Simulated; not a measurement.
# VSe2Li, r2SCAN with spin-orbit coupling: a self-consistent calculation at fixed positions

Program: an electronic-structure code (development build), plane waves with its own PAW datasets. The cell is a known structure type with other elements put in, at an estimated volume. It was generated, and needn't be a real material.

## Input

Lengths are in Å, energies in eV and positions fractional. Keys for the starting density, mixing and convergence are left out.

```yaml
crystal:
  lattice:
    - [1.807772, 3.131149, 0.0]
    - [-1.807772, 3.131149, 0.0]
    - [0.0, 0.0, 6.29791]
  atoms:
    - { symbol: V, position: [0.0, 0.0, 0.0], spin: 2, spin_axis: [0.5, 0.86603, 0.0] }
    - { symbol: Se, position: [0.3333, 0.3334, 0.2247] }
    - { symbol: Se, position: [0.6667, 0.6666, 0.7753] }
    - { symbol: Li, position: [0.0, 0.0, 0.5] }
kpoints:
  mp_grid: { grid: [6, 6, 3], shift: [0.0, 0.0, 0.0] }
magnetization:
  noncollinear: true
  spin_orbit: true
scf:
  occupations: { method: fermi_dirac }
hamiltonian:
  pseudopotentials: { kind: paw_fr }
  xc: r2scan
basis:
  ecutwfc: 500
```

## Result

- Free energy: -14075.6235 eV per cell, -3518.9059 eV per atom (its zero depends on the PAW datasets)
- Energy extrapolated to zero smearing: -14075.5914 eV per cell
- Valence electrons: 48
- k-points at the start of the run: 56
- Spin: spinor wavefunctions
- Total spin moment of the cell: about (1.0, 1.7, 0.0) μB

Electrons near each atom are the smooth valence density's integral over a sphere (radii in Å: V 1.40, Se 1.40, Li 1.40). The spheres may overlap, only waves up to 11 Å⁻¹ are summed, and the values aren't ionic charges. The spin moments are the program's own, under a smooth weight round each atom that overlaps its neighbours', so an atom can show some of a neighbour's spin and they needn't add up to the total.

| Atom | Electrons | Spin moment (x, y, z), μB |
|---|---|---|
| V 1 | 12.20 | 0.89, 1.54, 0.00 |
| Se 2 | 15.25 | -0.01, -0.02, 0.00 |
| Se 3 | 15.25 | -0.01, -0.02, 0.00 |
| Li 4 | 2.66 | 0.00, 0.00, 0.00 |

Long-wave Fourier components of the smooth valence density, as its integral over the cell times exp(-iG·r), in electrons:

| h k l | d, Å | Re | Im |
|---|---|---|---|
| 0 0 1 | 6.298 | 13.5 | 0.00 |
| 0 0 2 | 3.149 | -11.0 | 0.00 |
| 0 1 0 | 3.131 | -0.80 | 0.00 |
| 1 0 0 | 3.131 | -0.80 | 0.00 |
| 1 1 0 | 3.131 | -0.79 | 0.00 |
| 0 1 1 | 2.804 | -13.4 | 0.00 |
| 0 1 -1 | 2.804 | 22.4 | 0.00 |
| 1 0 1 | 2.804 | -13.4 | 0.00 |
| 1 0 -1 | 2.804 | 22.3 | 0.00 |
| 1 1 1 | 2.804 | 22.4 | 0.00 |
| 1 1 -1 | 2.804 | -13.4 | 0.00 |
| 0 1 2 | 2.220 | 11.4 | 0.00 |
| 0 1 -2 | 2.220 | 20.8 | 0.00 |
| 1 0 2 | 2.220 | 11.5 | 0.00 |

This state isn't known to be the ground state.
